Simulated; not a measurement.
# Tl2Cl2, r2SCAN: a self-consistent calculation at fixed positions

Program: an electronic-structure code (development build), plane waves with its own PAW datasets. The cell is disordered. It was generated, and needn't be a real material.

## Input

Lengths are in Å, energies in eV and positions fractional. Keys for the starting density, mixing and convergence are left out.

```yaml
crystal:
  lattice:
    - [4.902124, -0.26623, -0.672901]
    - [0.82034, 5.267828, 0.427165]
    - [0.116321, 0.273898, 4.887754]
  atoms:
    - { symbol: Tl, position: [0.959289, 0.66237, 0.227963] }
    - { symbol: Tl, position: [0.478671, 0.808454, 0.666835] }
    - { symbol: Cl, position: [0.956259, 0.158205, 0.762146] }
    - { symbol: Cl, position: [0.495817, 0.296674, 0.232424] }
kpoints:
  mp_grid: { grid: [4, 4, 4], shift: [0.5, 0.5, 0.0] }
magnetization:
  spin_polarized: false
scf:
  occupations: { method: fermi_dirac }
  lower_state_search: "off"
hamiltonian:
  pseudopotentials: { kind: paw }
  xc: r2scan
basis:
  ecutwfc: 500
```

## Result

- Free energy: -25087.7743 eV per cell, -6271.9436 eV per atom (its zero depends on the PAW datasets)
- Energy extrapolated to zero smearing: -25087.7741 eV per cell
- Valence electrons: 40
- k-points at the start of the run: 32
- Spin: not polarised

Electrons near each atom are the smooth valence density's integral over a sphere (radii in Å: Tl 1.40, Cl 1.28). The spheres may overlap, only waves up to 11 Å⁻¹ are summed, and the values aren't ionic charges.

| Atom | Electrons |
|---|---|
| Tl 1 | 11.11 |
| Tl 2 | 11.11 |
| Cl 3 | 6.15 |
| Cl 4 | 6.15 |

Long-wave Fourier components of the smooth valence density, as the integral over the cell of the density times exp(-iG·r), in electrons:

| h k l | d, Å | Re | Im |
|---|---|---|---|
| 0 1 0 | 5.267 | -0.19 | 7.77 |
| 1 0 0 | 4.895 | -0.44 | 2.53 |
| 0 0 1 | 4.809 | -2.51 | -1.19 |
| 0 1 1 | 3.851 | -2.31 | 7.19 |
| 1 1 0 | 3.791 | -3.25 | -0.93 |
| 1 0 -1 | 3.676 | 3.33 | 7.20 |
| 1 -1 0 | 3.410 | -3.27 | -0.59 |
| 0 1 -1 | 3.312 | -1.63 | -13.0 |
| 1 0 1 | 3.229 | 6.10 | -5.11 |
| 1 -1 -1 | 3.066 | 20.6 | -3.20 |
| 1 1 1 | 2.989 | 16.6 | 9.49 |
| 1 1 -1 | 2.965 | -15.7 | -1.05 |
| 0 2 0 | 2.634 | -10.7 | -2.36 |
| 1 -1 1 | 2.565 | -13.6 | -4.16 |

This state isn't known to be the ground state.
